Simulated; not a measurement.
# Tl2Zn2, BLYP: a self-consistent calculation at fixed positions

Program: an electronic-structure code (development build), plane waves with its own PAW datasets. The cell is a known structure type with other elements put in, at an estimated volume. It was generated, and needn't be a real material.

## Input

Lengths are in Å, energies in eV and positions fractional. Keys for the starting density, mixing and convergence are left out.

```yaml
crystal:
  lattice:
    - [2.082162, 3.606406, 0.0]
    - [-2.082162, 3.606406, 0.0]
    - [0.0, 0.0, 5.857345]
  atoms:
    - { symbol: Tl, position: [0.3333, 0.3334, 0.25] }
    - { symbol: Tl, position: [0.6666, 0.6667, 0.75] }
    - { symbol: Zn, position: [0.0, 0.0, 0.0] }
    - { symbol: Zn, position: [0.0, 0.0, 0.5] }
kpoints:
  mp_grid: { grid: [5, 5, 3], shift: [0.0, 0.0, 0.0] }
magnetization:
  spin_polarized: false
scf:
  occupations: { method: fermi_dirac, width: 0.034 }
  lower_state_search: "off"
hamiltonian:
  pseudopotentials: { kind: paw }
  xc: blyp
basis:
  ecutwfc: 420
```

## Result

- Free energy: -29599.8887 eV per cell, -7399.9722 eV per atom (its zero depends on the PAW datasets)
- Energy extrapolated to zero smearing: -29599.8849 eV per cell
- Valence electrons: 50
- k-points at the start of the run: 18
- Spin: not polarised

Electrons near each atom are the smooth valence density's integral over a sphere (radii in Å: Tl 1.40, Zn 1.40). The spheres may overlap, only waves up to 11 Å⁻¹ are summed, and the values aren't ionic charges.

| Atom | Electrons |
|---|---|
| Tl 1 | 11.41 |
| Tl 2 | 11.41 |
| Zn 3 | 11.24 |
| Zn 4 | 11.24 |

Long-wave Fourier components of the smooth valence density, as its integral over the cell times exp(-iG·r), in electrons:

| h k l | d, Å | Re | Im |
|---|---|---|---|
| 0 1 0 | 3.606 | 10.3 | 0.00 |
| 1 0 0 | 3.606 | 10.3 | 0.00 |
| 1 1 0 | 3.606 | 10.3 | 0.00 |
| 0 1 1 | 3.071 | -12.3 | 0.00 |
| 0 1 -1 | 3.071 | 12.3 | 0.00 |
| 1 0 1 | 3.071 | -12.3 | 0.00 |
| 1 0 -1 | 3.071 | 12.3 | 0.00 |
| 1 1 1 | 3.071 | 12.3 | 0.00 |
| 1 1 -1 | 3.071 | -12.3 | 0.00 |
| 0 0 2 | 2.929 | 3.19 | 0.00 |
| 0 1 2 | 2.273 | 18.8 | 0.00 |
| 0 1 -2 | 2.273 | 18.8 | 0.00 |
| 1 0 2 | 2.273 | 18.8 | 0.00 |
| 1 0 -2 | 2.273 | 18.8 | 0.00 |

This state isn't known to be the ground state.
